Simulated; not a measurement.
# Au2, PBE: a self-consistent calculation at fixed positions

Program: an electronic-structure code (development build), plane waves with its own PAW datasets. The cell is strained, with displaced atoms. It was generated, and needn't be a real material.

## Input

Lengths are in Å, energies in eV and positions fractional. Keys for the starting density, mixing and convergence are left out.

```yaml
crystal:
  lattice:
    - [-2.090222, 4.066842, 2.087297]
    - [2.015766, -0.024939, 2.062719]
    - [2.002038, 1.994935, -0.011211]
  atoms:
    - { symbol: Au, position: [0.00633, 0.975844, 0.037188] }
    - { symbol: Au, position: [0.492848, 0.515371, 0.982408] }
kpoints:
  mp_grid: { grid: [4, 7, 8], shift: [0.5, 0.5, 0.5] }
magnetization:
  spin_polarized: false
scf:
  occupations: { method: fermi_dirac }
  lower_state_search: "off"
hamiltonian:
  pseudopotentials: { kind: paw }
  xc: pbe
basis:
  ecutwfc: 420
```

## Result

- Free energy: -26298.5516 eV per cell, -13149.2758 eV per atom (its zero depends on the PAW datasets)
- Energy extrapolated to zero smearing: -26298.5411 eV per cell
- Valence electrons: 38
- k-points at the start of the run: 112
- Spin: not polarised

Electrons near each atom are the smooth valence density's integral over a sphere (radii in Å: Au 1.40). The spheres may overlap, only waves up to 11 Å⁻¹ are summed, and the values aren't ionic charges.

| Atom | Electrons |
|---|---|
| Au 1 | 17.89 |
| Au 2 | 17.89 |

Long-wave Fourier components of the smooth valence density, as its integral over the cell times exp(-iG·r), in electrons:

| h k l | d, Å | Re | Im |
|---|---|---|---|
| 1 0 0 | 4.771 | 0.00 | -1.31 |
| 0 1 0 | 2.488 | -0.07 | 2.39 |
| 1 0 1 | 2.428 | -0.23 | -3.99 |
| 0 1 1 | 2.425 | -0.03 | -0.89 |
| 2 0 0 | 2.385 | 18.2 | 0.09 |
| 1 -1 0 | 2.367 | 17.9 | -0.45 |
| 0 0 1 | 2.344 | 17.6 | -1.08 |
| 1 1 1 | 2.327 | 17.6 | -0.55 |
| 1 1 0 | 2.074 | 15.0 | 0.45 |
| 1 -1 -1 | 2.027 | 14.4 | 0.53 |
| 2 0 1 | 2.020 | 13.9 | -0.78 |
| 1 0 -1 | 1.882 | -0.10 | 1.62 |
| 2 -1 0 | 1.878 | -0.06 | -2.63 |
| 2 1 1 | 1.867 | -0.05 | -1.66 |

This state isn't known to be the ground state.
